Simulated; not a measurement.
# NiCl2, B3LYP: a self-consistent calculation at fixed positions

Program: an electronic-structure code (development build), plane waves with its own PAW datasets. The cell is a known structure type with other elements put in, at an estimated volume. It was generated, and needn't be a real material.

## Input

Lengths are in Å, energies in eV and positions fractional. Keys for the starting density, mixing and convergence are left out.

```yaml
crystal:
  lattice:
    - [3.670733, 0.0, 0.0]
    - [-1.835366, 3.178948, 0.0]
    - [0.0, -2.119295, 5.79921]
  atoms:
    - { symbol: Ni, position: [0.0, 0.0, 0.0], spin: 2.0 }
    - { symbol: Cl, position: [0.25, 0.5, 0.75] }
    - { symbol: Cl, position: [0.75, 0.5, 0.25] }
kpoints:
  mp_grid: { grid: [6, 6, 3], shift: [0, 0, 0] }
magnetization:
  spin_polarized: true
scf:
  occupations: { method: fermi_dirac }
hamiltonian:
  pseudopotentials: { kind: paw }
  xc: b3lyp
basis:
  ecutwfc: 420
```

## Result

- Free energy: -8018.3860 eV per cell, -2672.7953 eV per atom (its zero depends on the PAW datasets)
- Energy extrapolated to zero smearing: -8018.3860 eV per cell
- Valence electrons: 32
- k-points at the start of the run: 34
- Spin: collinear
- Total spin moment of the cell: about 2.0 μB

Electrons near each atom are the smooth valence density's integral over a sphere (radii in Å: Ni 1.38, Cl 1.28). The spheres may overlap, only waves up to 11 Å⁻¹ are summed, and the values aren't ionic charges. The spin moments are the program's own, from other spheres that don't overlap.

| Atom | Electrons | Spin moment, μB |
|---|---|---|
| Ni 1 | 16.82 | 1.69 |
| Cl 2 | 6.19 | 0.14 |
| Cl 3 | 6.19 | 0.14 |

Long-wave Fourier components of the smooth valence density, as its integral over the cell times exp(-iG·r), in electrons:

| h k l | d, Å | Re | Im |
|---|---|---|---|
| 0 0 1 | 5.799 | 16.3 | 0.00 |
| 0 1 -1 | 3.127 | 13.6 | 0.00 |
| 1 0 0 | 3.127 | 13.6 | 0.00 |
| 1 -1 0 | 3.127 | 13.6 | 0.00 |
| 1 0 -1 | 2.986 | 6.41 | 0.00 |
| 1 -1 1 | 2.986 | 6.41 | 0.00 |
| 0 1 0 | 2.986 | 6.41 | 0.00 |
| 0 0 2 | 2.900 | 6.57 | 0.00 |
| 0 1 -2 | 2.567 | 17.8 | 0.00 |
| 1 0 1 | 2.567 | 17.8 | 0.00 |
| 1 -1 -1 | 2.567 | 17.8 | 0.00 |
| 1 0 -2 | 2.347 | 11.7 | 0.00 |
| 1 -1 2 | 2.347 | 11.7 | 0.00 |
| 0 1 1 | 2.347 | 11.7 | 0.00 |

This state isn't known to be the ground state.
